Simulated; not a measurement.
# Ni2F4, LDA with spin-orbit coupling: a self-consistent calculation at fixed positions

Program: an electronic-structure code (development build), plane waves with its own PAW datasets. The cell is strained, with displaced atoms. It was generated, and needn't be a real material.

## Input

Lengths are in Å, energies in eV and positions fractional. Keys for the starting density, mixing and convergence are left out.

```yaml
crystal:
  lattice:
    - [4.776589, -7.0e-05, 0.035909]
    - [-7.0e-05, 4.768007, 0.014243]
    - [0.023815, 0.009446, 3.15137]
  atoms:
    - { symbol: Ni, position: [0.980133, 0.967759, 0.993373], spin: 2, spin_axis: [0.00756, 0.003, 0.99997] }
    - { symbol: Ni, position: [0.510972, 0.48167, 0.498699], spin: -2, spin_axis: [0.00756, 0.003, 0.99997] }
    - { symbol: F, position: [0.309307, 0.308172, 0.049488] }
    - { symbol: F, position: [0.217753, 0.788599, 0.495086] }
    - { symbol: F, position: [0.732076, 0.728093, 0.995958] }
    - { symbol: F, position: [0.801536, 0.20224, 0.480801] }
kpoints:
  mp_grid: { grid: [4, 4, 6], shift: [0.0, 0.0, 0.5] }
magnetization:
  noncollinear: true
  spin_orbit: true
scf:
  occupations: { method: fermi_dirac }
hamiltonian:
  pseudopotentials: { kind: paw_fr }
  xc: lda
basis:
  ecutwfc: 420
```

## Result

- Free energy: -14719.1774 eV per cell, -2453.1962 eV per atom (its zero depends on the PAW datasets)
- Energy extrapolated to zero smearing: -14719.1490 eV per cell
- Valence electrons: 64
- k-points at the start of the run: 96
- Spin: spinor wavefunctions
- Total spin moment of the cell: about (0.0, 0.0, 0.0) μB

Electrons near each atom are the smooth valence density's integral over a sphere (radii in Å: Ni 1.38, F 0.96). The spheres may overlap, only waves up to 11 Å⁻¹ are summed, and the values aren't ionic charges. The spin moments are the program's own, under a smooth weight round each atom that overlaps its neighbours', so an atom can show some of a neighbour's spin and they needn't add up to the total.

| Atom | Electrons | Spin moment (x, y, z), μB |
|---|---|---|
| Ni 1 | 18.09 | 0.86, 1.07, 0.48 |
| Ni 2 | 17.51 | -0.85, -1.10, -0.48 |
| F 3 | 6.65 | -0.10, -0.13, -0.06 |
| F 4 | 6.66 | 0.05, 0.06, 0.03 |
| F 5 | 6.79 | 0.08, 0.10, 0.05 |
| F 6 | 6.68 | 0.03, 0.03, 0.02 |

Long-wave Fourier components of the smooth valence density, as its integral over the cell times exp(-iG·r), in electrons:

| h k l | d, Å | Re | Im |
|---|---|---|---|
| 1 0 0 | 4.776 | 0.18 | 3.18 |
| 0 1 0 | 4.768 | 0.04 | 1.80 |
| 1 -1 0 | 3.374 | 29.4 | -2.97 |
| 1 1 0 | 3.374 | 29.0 | 7.30 |
| 0 0 1 | 3.151 | -0.25 | -1.97 |
| 1 0 1 | 2.649 | 19.0 | 2.40 |
| 0 1 1 | 2.636 | 17.6 | 5.33 |
| 0 1 -1 | 2.622 | 21.8 | 3.45 |
| 1 0 -1 | 2.612 | 21.2 | 0.49 |
| 2 0 0 | 2.388 | 7.37 | 4.43 |
| 0 2 0 | 2.384 | 6.60 | 8.83 |
| 1 1 1 | 2.320 | -16.5 | 5.93 |
| 1 -1 1 | 2.311 | 17.0 | 0.09 |
| 1 -1 -1 | 2.296 | 16.4 | 0.73 |

This state isn't known to be the ground state.
